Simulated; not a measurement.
# Ge3N3O, r2SCAN: a self-consistent calculation at fixed positions

Program: an electronic-structure code (development build), plane waves with its own PAW datasets. The system is an isolated atom, molecule or cluster in a periodic box.

## Input

Lengths are in Å, energies in eV and positions fractional. Keys for the starting density, mixing and convergence are left out.

```yaml
crystal:
  lattice:
    - [15.835265, 0.0, 0.0]
    - [0.0, 15.835265, 0.0]
    - [0.0, 0.0, 15.835265]
  atoms:
    - { symbol: Ge, position: [0.5, 0.604271933, 0.659674382] }
    - { symbol: "N", position: [0.486016866, 0.501078675, 0.609855975] }
    - { symbol: Ge, position: [0.5, 0.5, 0.5] }
    - { symbol: Ge, position: [0.5, 0.604271933, 0.340325618] }
    - { symbol: "N", position: [0.486016866, 0.603193258, 0.450181593] }
    - { symbol: "N", position: [0.425423286, 0.423414063, 0.450181593] }
    - { symbol: O, position: [0.601377721, 0.454336084, 0.459442707] }
kpoints:
  mp_grid: { grid: [1, 1, 1], shift: [0.0, 0.0, 0.0] }
magnetization:
  spin_polarized: false
scf:
  occupations: { method: fermi_dirac }
  lower_state_search: "off"
hamiltonian:
  pseudopotentials: { kind: paw }
  xc: r2scan
total_charge: 1
basis:
  ecutwfc: 500
```

## Result

- Free energy: -14610.9225 eV per cell, -2087.2746 eV per atom (its zero depends on the PAW datasets)
- Energy extrapolated to zero smearing: -14610.7463 eV per cell
- Valence electrons: 62
- k-points at the start of the run: 1
- Spin: not polarised

Electrons near each atom are the smooth valence density's integral over a sphere (radii in Å: Ge 1.40, N 1.02, O 0.95). The spheres may overlap, only waves up to 11 Å⁻¹ are summed, and the values aren't ionic charges.

| Atom | Electrons |
|---|---|
| Ge 1 | 12.71 |
| N 2 | 4.88 |
| Ge 3 | 14.37 |
| Ge 4 | 12.90 |
| N 5 | 4.90 |
| N 6 | 4.27 |
| O 7 | 5.34 |

Long-wave Fourier components of the smooth valence density, as its integral over the cell times exp(-iG·r), in electrons:

| h k l | d, Å | Re | Im |
|---|---|---|---|
| 0 0 1 | 15.835 | -47.0 | -1.40 |
| 0 1 0 | 15.835 | -53.7 | 15.2 |
| 1 0 0 | 15.835 | -59.3 | 0.50 |
| 0 1 1 | 11.197 | 41.5 | -6.82 |
| 0 1 -1 | 11.197 | 41.8 | -8.51 |
| 1 0 1 | 11.197 | 45.0 | 0.30 |
| 1 0 -1 | 11.197 | 44.2 | -1.53 |
| 1 1 0 | 11.197 | 51.5 | -16.2 |
| 1 -1 0 | 11.197 | 51.0 | 14.8 |
| 1 1 1 | 9.143 | -40.2 | 8.46 |
| 1 1 -1 | 9.143 | -39.4 | 9.34 |
| 1 -1 1 | 9.143 | -39.7 | -7.68 |
| 1 -1 -1 | 9.143 | -38.7 | -6.92 |
| 0 0 2 | 7.918 | 15.9 | 3.65 |

This state isn't known to be the ground state.
